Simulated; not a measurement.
# YRh3B, r2SCAN: a self-consistent calculation at fixed positions

Program: an electronic-structure code (development build), plane waves with its own PAW datasets. The cell is strained, with displaced atoms. It was generated, and needn't be a real material.

## Input

Lengths are in Å, energies in eV and positions fractional. Keys for the starting density, mixing and convergence are left out.

```yaml
crystal:
  lattice:
    - [4.29709, -0.008562, -0.022591]
    - [-0.008562, 4.353435, 0.0052]
    - [-0.022591, 0.0052, 4.124643]
  atoms:
    - { symbol: "Y", position: [0.000198, 0.010377, 0.972037] }
    - { symbol: Rh, position: [0.991219, 0.483657, 0.503701] }
    - { symbol: Rh, position: [0.480148, 0.008028, 0.470498] }
    - { symbol: Rh, position: [0.513959, 0.498208, 0.001651] }
    - { symbol: B, position: [0.51918, 0.479059, 0.478331] }
kpoints:
  mp_grid: { grid: [4, 4, 5], shift: [0.0, 0.5, 0.5] }
magnetization:
  spin_polarized: false
scf:
  occupations: { method: fermi_dirac }
  lower_state_search: "off"
hamiltonian:
  pseudopotentials: { kind: paw }
  xc: r2scan
basis:
  ecutwfc: 500
```

## Result

- Free energy: -23265.8048 eV per cell, -4653.1610 eV per atom (its zero depends on the PAW datasets)
- Energy extrapolated to zero smearing: -23265.7453 eV per cell
- Valence electrons: 65
- k-points at the start of the run: 40
- Spin: not polarised

Electrons near each atom are the smooth valence density's integral over a sphere (radii in Å: Y 1.40, Rh 1.40, B 1.15). The spheres may overlap, only waves up to 11 Å⁻¹ are summed, and the values aren't ionic charges.

| Atom | Electrons |
|---|---|
| Y 1 | 8.90 |
| Rh 2 | 16.41 |
| Rh 3 | 16.38 |
| Rh 4 | 16.49 |
| B 5 | 3.35 |

Long-wave Fourier components of the smooth valence density, as its integral over the cell times exp(-iG·r), in electrons:

| h k l | d, Å | Re | Im |
|---|---|---|---|
| 0 1 0 | 4.353 | -8.13 | -3.00 |
| 1 0 0 | 4.297 | -8.01 | 0.49 |
| 0 0 1 | 4.125 | -7.90 | -1.30 |
| 1 -1 0 | 3.064 | -4.17 | -2.52 |
| 1 1 0 | 3.052 | -4.11 | -3.72 |
| 0 1 1 | 2.998 | -4.22 | 0.37 |
| 1 0 -1 | 2.992 | -4.29 | -1.97 |
| 0 1 -1 | 2.990 | -4.14 | 2.37 |
| 1 0 1 | 2.960 | -4.73 | 4.86 |
| 1 -1 -1 | 2.471 | 29.6 | -1.11 |
| 1 1 -1 | 2.460 | 29.1 | -0.78 |
| 1 -1 1 | 2.449 | 28.5 | 2.58 |
| 1 1 1 | 2.446 | 28.9 | 2.94 |
| 0 2 0 | 2.177 | 26.3 | 0.67 |

This state isn't known to be the ground state.
